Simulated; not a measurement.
# Ni3SbS4, PBE: a self-consistent calculation at fixed positions

Program: an electronic-structure code (development build), plane waves with its own PAW datasets. The cell is a known structure type with other elements put in, then strained and with its atoms displaced. It was generated, and needn't be a real material.

## Input

Lengths are in Å, energies in eV and positions fractional. Keys for the starting density, mixing and convergence are left out.

```yaml
crystal:
  lattice:
    - [0.235243, 5.278479, 0.13078]
    - [5.312222, 0.235243, 0.122021]
    - [2.651893, 2.626275, -5.009721]
  atoms:
    - { symbol: Ni, position: [0.525493, 0.523841, 0.983084] }
    - { symbol: Ni, position: [0.750882, 0.237202, 0.507001] }
    - { symbol: Ni, position: [0.252504, 0.739443, 0.521611] }
    - { symbol: Sb, position: [0.960142, 0.000333, 0.018467] }
    - { symbol: S, position: [0.373953, 0.374026, 0.748195] }
    - { symbol: S, position: [0.619539, 0.131063, 0.273704] }
    - { symbol: S, position: [0.883011, 0.879922, 0.74718] }
    - { symbol: S, position: [0.094188, 0.618072, 0.285011] }
kpoints:
  mp_grid: { grid: [4, 4, 4], shift: [0.5, 0.5, 0.5] }
magnetization:
  spin_polarized: false
scf:
  occupations: { method: gaussian, width: 0.018 }
  lower_state_search: "off"
hamiltonian:
  pseudopotentials: { kind: paw }
  xc: pbe
basis:
  ecutwfc: 420
```

## Result

- Free energy: -27611.6126 eV per cell, -3451.4516 eV per atom (its zero depends on the PAW datasets)
- Energy extrapolated to zero smearing: -27611.6118 eV per cell
- Valence electrons: 93
- k-points at the start of the run: 32
- Spin: not polarised

Electrons near each atom are the smooth valence density's integral over a sphere (radii in Å: Ni 1.38, Sb 1.40, S 1.32). The spheres may overlap, only waves up to 11 Å⁻¹ are summed, and the values aren't ionic charges.

| Atom | Electrons |
|---|---|
| Ni 1 | 17.57 |
| Ni 2 | 18.04 |
| Ni 3 | 17.93 |
| Sb 4 | 13.63 |
| S 5 | 5.54 |
| S 6 | 5.75 |
| S 7 | 5.75 |
| S 8 | 5.50 |

Long-wave Fourier components of the smooth valence density, as its integral over the cell times exp(-iG·r), in electrons:

| h k l | d, Å | Re | Im |
|---|---|---|---|
| 0 0 1 | 5.128 | -5.94 | 3.40 |
| 0 1 0 | 4.789 | -4.04 | 2.01 |
| 1 0 0 | 4.771 | -4.00 | 5.78 |
| 0 1 1 | 4.622 | -5.99 | -0.53 |
| 1 0 1 | 4.592 | -2.42 | 2.05 |
| 1 1 1 | 3.904 | -4.93 | -1.20 |
| 1 -1 0 | 3.578 | -4.91 | 3.99 |
| 1 1 0 | 3.212 | 49.9 | 11.3 |
| 1 1 2 | 3.010 | 48.0 | -14.6 |
| 1 -1 -1 | 2.938 | 49.7 | -8.09 |
| 1 -1 1 | 2.930 | 48.8 | 7.71 |
| 0 1 -1 | 2.930 | -3.18 | 4.24 |
| 1 0 -1 | 2.930 | -6.68 | 6.67 |
| 0 1 2 | 2.816 | -2.71 | -3.04 |

This state isn't known to be the ground state.
